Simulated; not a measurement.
# Cd4Tl4Si4, r2SCAN: a self-consistent calculation at fixed positions

Program: an electronic-structure code (development build), plane waves with its own PAW datasets. The cell is a known structure type with other elements put in, then strained and with its atoms displaced. It was generated, and needn't be a real material.

## Input

Lengths are in Å, energies in eV and positions fractional. Keys for the starting density, mixing and convergence are left out.

```yaml
crystal:
  lattice:
    - [7.770161, 0.091065, -0.078071]
    - [0.054403, 4.602249, -0.002487]
    - [-0.081289, -0.004334, 8.231688]
  atoms:
    - { symbol: Cd, position: [0.863814, 0.71728, 0.410283] }
    - { symbol: Cd, position: [0.662876, 0.2784, 0.930969] }
    - { symbol: Cd, position: [0.329243, 0.742088, 0.061618] }
    - { symbol: Cd, position: [0.209043, 0.274132, 0.605955] }
    - { symbol: Tl, position: [0.482472, 0.81552, 0.695737] }
    - { symbol: Tl, position: [0.003696, 0.298537, 0.121769] }
    - { symbol: Tl, position: [0.978779, 0.801178, 0.841884] }
    - { symbol: Tl, position: [0.53046, 0.242053, 0.36162] }
    - { symbol: Si, position: [0.69683, 0.740634, 0.103131] }
    - { symbol: Si, position: [0.817524, 0.226665, 0.601282] }
    - { symbol: Si, position: [0.196191, 0.717548, 0.413914] }
    - { symbol: Si, position: [0.298409, 0.282016, 0.885845] }
kpoints:
  mp_grid: { grid: [3, 4, 3], shift: [0.5, 0.5, 0.5] }
magnetization:
  spin_polarized: false
scf:
  occupations: { method: fermi_dirac, width: 0.1158 }
  lower_state_search: "off"
hamiltonian:
  pseudopotentials: { kind: paw }
  xc: r2scan
basis:
  ecutwfc: 500
```

## Result

- Free energy: -81458.1220 eV per cell, -6788.1768 eV per atom (its zero depends on the PAW datasets)
- Energy extrapolated to zero smearing: -81457.9769 eV per cell
- Valence electrons: 148
- k-points at the start of the run: 18
- Spin: not polarised

Electrons near each atom are the smooth valence density's integral over a sphere (radii in Å: Cd 1.40, Tl 1.40, Si 1.40). The spheres may overlap, only waves up to 11 Å⁻¹ are summed, and the values aren't ionic charges.

| Atom | Electrons |
|---|---|
| Cd 1 | 18.77 |
| Cd 2 | 18.78 |
| Cd 3 | 18.73 |
| Cd 4 | 18.89 |
| Tl 5 | 11.27 |
| Tl 6 | 11.26 |
| Tl 7 | 11.26 |
| Tl 8 | 11.22 |
| Si 9 | 3.05 |
| Si 10 | 2.94 |
| Si 11 | 3.00 |
| Si 12 | 3.25 |

Long-wave Fourier components of the smooth valence density, as its integral over the cell times exp(-iG·r), in electrons:

| h k l | d, Å | Re | Im |
|---|---|---|---|
| 0 0 1 | 8.230 | 6.79 | 6.61 |
| 1 0 0 | 7.767 | -1.07 | -2.35 |
| 1 0 -1 | 5.706 | -16.1 | 5.87 |
| 1 0 1 | 5.594 | -1.66 | -2.91 |
| 0 1 0 | 4.601 | -5.91 | -0.72 |
| 0 0 2 | 4.115 | 22.8 | 2.31 |
| 0 1 -1 | 4.018 | -8.28 | -5.55 |
| 0 1 1 | 4.015 | 6.64 | 7.94 |
| 1 1 0 | 4.000 | -3.12 | 6.20 |
| 1 -1 0 | 3.919 | -5.94 | -7.72 |
| 2 0 0 | 3.884 | -3.38 | 7.64 |
| 1 0 -2 | 3.667 | 40.9 | -0.33 |
| 1 1 -1 | 3.613 | 40.9 | -8.82 |
| 1 0 2 | 3.607 | -40.8 | 0.76 |

This state isn't known to be the ground state.
